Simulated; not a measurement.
# Er2N2, r2SCAN +U: a self-consistent calculation at fixed positions

Program: an electronic-structure code (development build), plane waves with its own PAW datasets. The cell is a slab in vacuum. It was generated, and needn't be a real material.

## Input

Lengths are in Å, energies in eV and positions fractional. Keys for the starting density, mixing and convergence are left out.

```yaml
crystal:
  lattice:
    - [4.861613, 0.0, 0.0]
    - [-0.181287, 3.535266, 0.0]
    - [0.0, 0.0, 18.92078601]
  atoms:
    - { symbol: Er, position: [0.245947, 0.78423, 0.45529136] }
    - { symbol: Er, position: [0.743107, 0.27689, 0.55075862] }
    - { symbol: "N", position: [0.70261, 0.747564, 0.44924138] }
    - { symbol: "N", position: [0.227549, 0.240726, 0.54603639] }
kpoints:
  mp_grid: { grid: [4, 5, 1], shift: [0.0, 0.5, 0.0] }
magnetization:
  spin_polarized: false
scf:
  occupations: { method: fermi_dirac }
hamiltonian:
  pseudopotentials: { kind: paw }
  xc: r2scan
  hubbard:
    projectors: all-electron-ortho-atomic
    sites: [{ species: Er, l: f, u_eff: 4.48 }]
efield:
  axis: 3
  dipole_correction: true
basis:
  ecutwfc: 500
```

## Result

- Free energy: -24961.0577 eV per cell, -6240.2644 eV per atom (its zero depends on the PAW datasets)
- Energy extrapolated to zero smearing: -24960.9533 eV per cell
- Valence electrons: 54
- k-points at the start of the run: 11
- Spin: not polarised

Electrons near each atom are the smooth valence density's integral over a sphere (radii in Å: Er 1.40, N 1.02). The spheres may overlap, only waves up to 11 Å⁻¹ are summed, and the values aren't ionic charges.

| Atom | Electrons |
|---|---|
| Er 1 | 20.04 |
| Er 2 | 19.98 |
| N 3 | 4.59 |
| N 4 | 4.64 |

Eigenvalues of the Hubbard occupation matrices (for one spin):

- Er 1 4f: 0.00 0.79 0.99 0.99 0.99 1.00 1.00
- Er 2 4f: 0.00 0.84 0.99 0.99 1.00 1.00 1.00

Long-wave Fourier components of the smooth valence density, as its integral over the cell times exp(-iG·r), in electrons:

| h k l | d, Å | Re | Im |
|---|---|---|---|
| 0 0 1 | 18.921 | -51.0 | 0.63 |
| 0 0 2 | 9.460 | 42.5 | -1.07 |
| 0 0 3 | 6.307 | -30.3 | 1.16 |
| 1 0 0 | 4.855 | -1.04 | -0.20 |
| 0 0 4 | 4.730 | 16.3 | -0.88 |
| 1 0 1 | 4.703 | -6.69 | 0.69 |
| 1 0 -1 | 4.703 | 8.62 | 0.16 |
| 1 0 2 | 4.320 | 13.6 | -1.51 |
| 1 0 -2 | 4.320 | -15.1 | -0.57 |
| 1 0 3 | 3.847 | -18.9 | 2.43 |
| 1 0 -3 | 3.847 | 19.8 | 1.29 |
| 0 0 5 | 3.784 | -2.84 | 0.26 |
| 0 1 0 | 3.535 | 0.89 | -0.18 |
| 0 1 1 | 3.475 | 10.7 | -1.65 |

This state isn't known to be the ground state.
